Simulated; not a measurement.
# Tl2Cl2O8, PBE: a self-consistent calculation at fixed positions

Program: an electronic-structure code (development build), plane waves with its own PAW datasets. The cell is strained, with displaced atoms. It was generated, and needn't be a real material.

## Input

Lengths are in Å, energies in eV and positions fractional. Keys for the starting density, mixing and convergence are left out.

```yaml
crystal:
  lattice:
    - [-3.627848, 0.002654, 3.846189]
    - [3.598127, 0.034607, 3.816468]
    - [0.031954, 7.514571, 0.037261]
  atoms:
    - { symbol: Tl, position: [0.983546, 0.006998, 0.495518] }
    - { symbol: Tl, position: [0.512258, 0.50517, 0.999775] }
    - { symbol: Cl, position: [0.968128, 0.995671, 0.992882] }
    - { symbol: Cl, position: [0.505367, 0.488581, 0.502907] }
    - { symbol: O, position: [0.988727, 0.274753, 0.133655] }
    - { symbol: O, position: [0.5157, 0.744378, 0.641039] }
    - { symbol: O, position: [0.251773, 0.510888, 0.380425] }
    - { symbol: O, position: [0.747074, 0.033685, 0.877108] }
    - { symbol: O, position: [0.246096, 0.007958, 0.870589] }
    - { symbol: O, position: [0.75427, 0.47833, 0.366509] }
    - { symbol: O, position: [0.021078, 0.762989, 0.131758] }
    - { symbol: O, position: [0.493473, 0.244008, 0.642558] }
kpoints:
  mp_grid: { grid: [4, 4, 3], shift: [0.0, 0.5, 0.0] }
magnetization:
  spin_polarized: false
scf:
  occupations: { method: fermi_dirac }
  lower_state_search: "off"
hamiltonian:
  pseudopotentials: { kind: paw }
  xc: pbe
basis:
  ecutwfc: 420
```

## Result

- Free energy: -29564.2439 eV per cell, -2463.6870 eV per atom (its zero depends on the PAW datasets)
- Energy extrapolated to zero smearing: -29564.2429 eV per cell
- Valence electrons: 88
- k-points at the start of the run: 24
- Spin: not polarised

Electrons near each atom are the smooth valence density's integral over a sphere (radii in Å: Tl 1.40, Cl 1.28, O 0.95). The spheres may overlap, only waves up to 11 Å⁻¹ are summed, and the values aren't ionic charges.

| Atom | Electrons |
|---|---|
| Tl 1 | 11.10 |
| Tl 2 | 11.11 |
| Cl 3 | 8.14 |
| Cl 4 | 7.73 |
| O 5 | 5.43 |
| O 6 | 5.51 |
| O 7 | 5.59 |
| O 8 | 5.83 |
| O 9 | 5.49 |
| O 10 | 5.55 |
| O 11 | 5.61 |
| O 12 | 5.57 |

Long-wave Fourier components of the smooth valence density, as its integral over the cell times exp(-iG·r), in electrons:

| h k l | d, Å | Re | Im |
|---|---|---|---|
| 0 0 1 | 7.514 | 0.51 | 0.47 |
| 1 0 0 | 5.278 | -0.02 | 2.89 |
| 0 1 0 | 5.236 | -0.48 | -2.12 |
| 0 1 1 | 4.322 | 5.22 | 15.1 |
| 1 0 1 | 4.320 | 4.05 | -15.4 |
| 1 0 -1 | 4.318 | 3.89 | 16.4 |
| 0 1 -1 | 4.270 | 4.05 | -14.3 |
| 1 1 0 | 3.831 | 26.9 | 0.24 |
| 0 0 2 | 3.757 | 21.6 | 0.78 |
| 1 -1 0 | 3.613 | 21.6 | 0.87 |
| 1 1 1 | 3.427 | 0.46 | -2.01 |
| 1 1 -1 | 3.400 | 0.91 | 0.08 |
| 1 -1 -1 | 3.267 | -1.03 | -2.58 |
| 1 -1 1 | 3.245 | -1.03 | 0.78 |

This state isn't known to be the ground state.
